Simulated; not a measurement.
# Ga4IrMo2, revPBE: a self-consistent calculation at fixed positions

Program: an electronic-structure code (development build), plane waves with its own PAW datasets. The cell is a known structure type with other elements put in, at an estimated volume. It was generated, and needn't be a real material.

## Input

Lengths are in Å, energies in eV and positions fractional. Keys for the starting density, mixing and convergence are left out.

```yaml
crystal:
  lattice:
    - [0.0, 0.0, 5.1837675]
    - [3.25903277, -3.25903277, 2.59188325]
    - [3.25903277, 3.25903277, -2.59188325]
  atoms:
    - { symbol: Ga, position: [0.302, 0.0, 0.604] }
    - { symbol: Ga, position: [0.302, 0.396, 0.0] }
    - { symbol: Ga, position: [0.698, 0.0, 0.396] }
    - { symbol: Ga, position: [0.698, 0.604, 0.0] }
    - { symbol: Ir, position: [0.0, 0.0, 0.0], spin: 1, spin_axis: [0.16346, 0.85225, 0.49694] }
    - { symbol: Mo, position: [0.75, 0.5, 0.5], spin: 2, spin_axis: [-0.31951, -0.8351, 0.44779] }
    - { symbol: Mo, position: [0.25, 0.5, 0.5], spin: 2, spin_axis: [-0.83213, -0.11582, 0.54235] }
kpoints:
  mp_grid: { grid: [5, 4, 4], shift: [0.0, 0.0, 0.0] }
magnetization:
  noncollinear: true
  spin_orbit: false
scf:
  occupations: { method: fermi_dirac, width: 0.1427 }
hamiltonian:
  pseudopotentials: { kind: paw }
  xc: revpbe
basis:
  ecutwfc: 420
```

## Result

- Free energy: -37013.7049 eV per cell, -5287.6721 eV per atom (its zero depends on the PAW datasets)
- Energy extrapolated to zero smearing: -37013.5273 eV per cell
- Valence electrons: 97
- k-points at the start of the run: 50
- Spin: spinor wavefunctions, with every site's spin moment under 0.01 μB

Electrons near each atom are the smooth valence density's integral over a sphere (radii in Å: Ga 1.40, Ir 1.40, Mo 1.40). The spheres may overlap, only waves up to 11 Å⁻¹ are summed, and the values aren't ionic charges.

| Atom | Electrons |
|---|---|
| Ga 1 | 12.37 |
| Ga 2 | 12.37 |
| Ga 3 | 12.37 |
| Ga 4 | 12.37 |
| Ir 5 | 15.71 |
| Mo 6 | 12.90 |
| Mo 7 | 12.90 |

Long-wave Fourier components of the smooth valence density, as its integral over the cell times exp(-iG·r), in electrons:

| h k l | d, Å | Re | Im |
|---|---|---|---|
| 0 0 1 | 4.609 | -3.55 | 0.00 |
| 0 1 0 | 4.609 | -3.55 | 0.00 |
| 1 0 0 | 4.057 | -0.78 | 0.00 |
| 1 1 0 | 4.057 | -0.78 | 0.00 |
| 1 0 -1 | 4.057 | -0.78 | 0.00 |
| 1 1 -1 | 4.057 | -0.78 | 0.00 |
| 0 1 1 | 3.259 | -2.54 | 0.00 |
| 0 1 -1 | 3.259 | -2.54 | 0.00 |
| 2 1 -1 | 2.592 | 28.8 | 0.00 |
| 1 0 1 | 2.541 | 16.7 | 0.00 |
| 1 1 1 | 2.541 | 16.7 | 0.00 |
| 1 -1 0 | 2.541 | 16.7 | 0.00 |
| 1 2 0 | 2.541 | 16.7 | 0.00 |
| 1 -1 -1 | 2.541 | 16.7 | 0.00 |

This state isn't known to be the ground state.
